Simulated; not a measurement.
# K2Ge2Sn2, PBE: a self-consistent calculation at fixed positions

Program: an electronic-structure code (development build), plane waves with its own PAW datasets. The cell is a known structure type with other elements put in, at an estimated volume. It was generated, and needn't be a real material.

## Input

Lengths are in Å, energies in eV and positions fractional. Keys for the starting density, mixing and convergence are left out.

```yaml
crystal:
  lattice:
    - [2.111057, 3.656458, 0.0]
    - [-2.111057, 3.656458, 0.0]
    - [0.0, 0.0, 12.754669]
  atoms:
    - { symbol: K, position: [0.3333, 0.3334, 0.7018] }
    - { symbol: K, position: [0.6666, 0.6667, 0.2018] }
    - { symbol: Ge, position: [0.0, 0.0, 0.0] }
    - { symbol: Ge, position: [0.0, 0.0, 0.5] }
    - { symbol: Sn, position: [0.3333, 0.3334, 0.3923] }
    - { symbol: Sn, position: [0.6666, 0.6667, 0.8923] }
kpoints:
  mp_grid: { grid: [5, 5, 2], shift: [0.0, 0.0, 0.5] }
magnetization:
  spin_polarized: false
scf:
  occupations: { method: methfessel_paxton, width: 0.0357 }
  lower_state_search: "off"
hamiltonian:
  pseudopotentials: { kind: paw }
  xc: pbe
basis:
  ecutwfc: 420
```

## Result

- Free energy: -23714.0772 eV per cell, -3952.3462 eV per atom (its zero depends on the PAW datasets)
- Energy extrapolated to zero smearing: -23714.0771 eV per cell
- Valence electrons: 74
- k-points at the start of the run: 15
- Spin: not polarised

Electrons near each atom are the smooth valence density's integral over a sphere (radii in Å: K 1.40, Ge 1.40, Sn 1.40). The spheres may overlap, only waves up to 11 Å⁻¹ are summed, and the values aren't ionic charges.

| Atom | Electrons |
|---|---|
| K 1 | 7.84 |
| K 2 | 7.84 |
| Ge 3 | 12.75 |
| Ge 4 | 12.75 |
| Sn 5 | 12.21 |
| Sn 6 | 12.21 |

Long-wave Fourier components of the smooth valence density, as its integral over the cell times exp(-iG·r), in electrons:

| h k l | d, Å | Re | Im |
|---|---|---|---|
| 0 0 2 | 6.377 | 18.2 | 15.1 |
| 1 1 0 | 3.656 | 6.05 | 0.00 |
| 0 1 0 | 3.656 | 6.04 | 0.00 |
| 1 0 0 | 3.656 | 6.04 | 0.00 |
| 1 1 1 | 3.515 | 0.60 | -15.4 |
| 1 1 -1 | 3.515 | -0.60 | -15.4 |
| 0 1 1 | 3.515 | -0.60 | 15.4 |
| 0 1 -1 | 3.515 | 0.61 | 15.4 |
| 1 0 1 | 3.515 | -0.61 | 15.4 |
| 1 0 -1 | 3.515 | 0.60 | 15.4 |
| 0 0 4 | 3.189 | 8.15 | 16.8 |
| 1 1 2 | 3.172 | 22.4 | -5.34 |
| 1 1 -2 | 3.172 | 22.4 | 5.34 |
| 0 1 2 | 3.172 | 22.4 | -5.34 |

This state isn't known to be the ground state.
